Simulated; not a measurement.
# YS, r2SCAN: a self-consistent calculation at fixed positions

Program: an electronic-structure code (development build), plane waves with its own PAW datasets. The cell matches entry 1539528 of the Crystallography Open Database, at 1.021 times its volume per atom.

## Input

Lengths are in Å, energies in eV and positions fractional. Keys for the starting density, mixing and convergence are left out.

```yaml
crystal:
  lattice:
    - [0.0, 2.763109, 2.763109]
    - [2.763109, 0.0, 2.763109]
    - [2.763109, 2.763109, 0.0]
  atoms:
    - { symbol: "Y", position: [0.5, 0.5, 0.5] }
    - { symbol: S, position: [0.0, 0.0, 0.0] }
kpoints:
  mp_grid: { grid: [6, 6, 6], shift: [0.0, 0.0, 0.0] }
magnetization:
  spin_polarized: false
scf:
  occupations: { method: fermi_dirac }
  lower_state_search: "off"
hamiltonian:
  pseudopotentials: { kind: paw }
  xc: r2scan
basis:
  ecutwfc: 500
```

## Result

- Free energy: -4770.1281 eV per cell, -2385.0641 eV per atom (its zero depends on the PAW datasets)
- Energy extrapolated to zero smearing: -4770.1198 eV per cell
- Valence electrons: 17
- k-points at the start of the run: 16
- Spin: not polarised

Electrons near each atom are the smooth valence density's integral over a sphere (radii in Å: Y 1.40, S 1.32). The spheres may overlap, only waves up to 11 Å⁻¹ are summed, and the values aren't ionic charges.

| Atom | Electrons |
|---|---|
| Y 1 | 8.93 |
| S 2 | 5.55 |

Long-wave Fourier components of the smooth valence density, as its integral over the cell times exp(-iG·r), in electrons:

| h k l | d, Å | Re | Im |
|---|---|---|---|
| 0 0 1 | 3.191 | -2.66 | 0.00 |
| 0 1 0 | 3.191 | -2.66 | 0.00 |
| 1 0 0 | 3.191 | -2.66 | 0.00 |
| 1 1 1 | 3.191 | -2.66 | 0.00 |
| 0 1 1 | 2.763 | 7.02 | 0.00 |
| 1 0 1 | 2.763 | 7.02 | 0.00 |
| 1 1 0 | 2.763 | 7.02 | 0.00 |
| 0 1 -1 | 1.954 | 3.40 | 0.00 |
| 1 0 -1 | 1.954 | 3.40 | 0.00 |
| 1 1 2 | 1.954 | 3.40 | 0.00 |
| 1 2 1 | 1.954 | 3.40 | 0.00 |
| 1 -1 0 | 1.954 | 3.40 | 0.00 |
| 2 1 1 | 1.954 | 3.40 | 0.00 |
| 1 1 -1 | 1.666 | -1.66 | 0.00 |

This state isn't known to be the ground state.
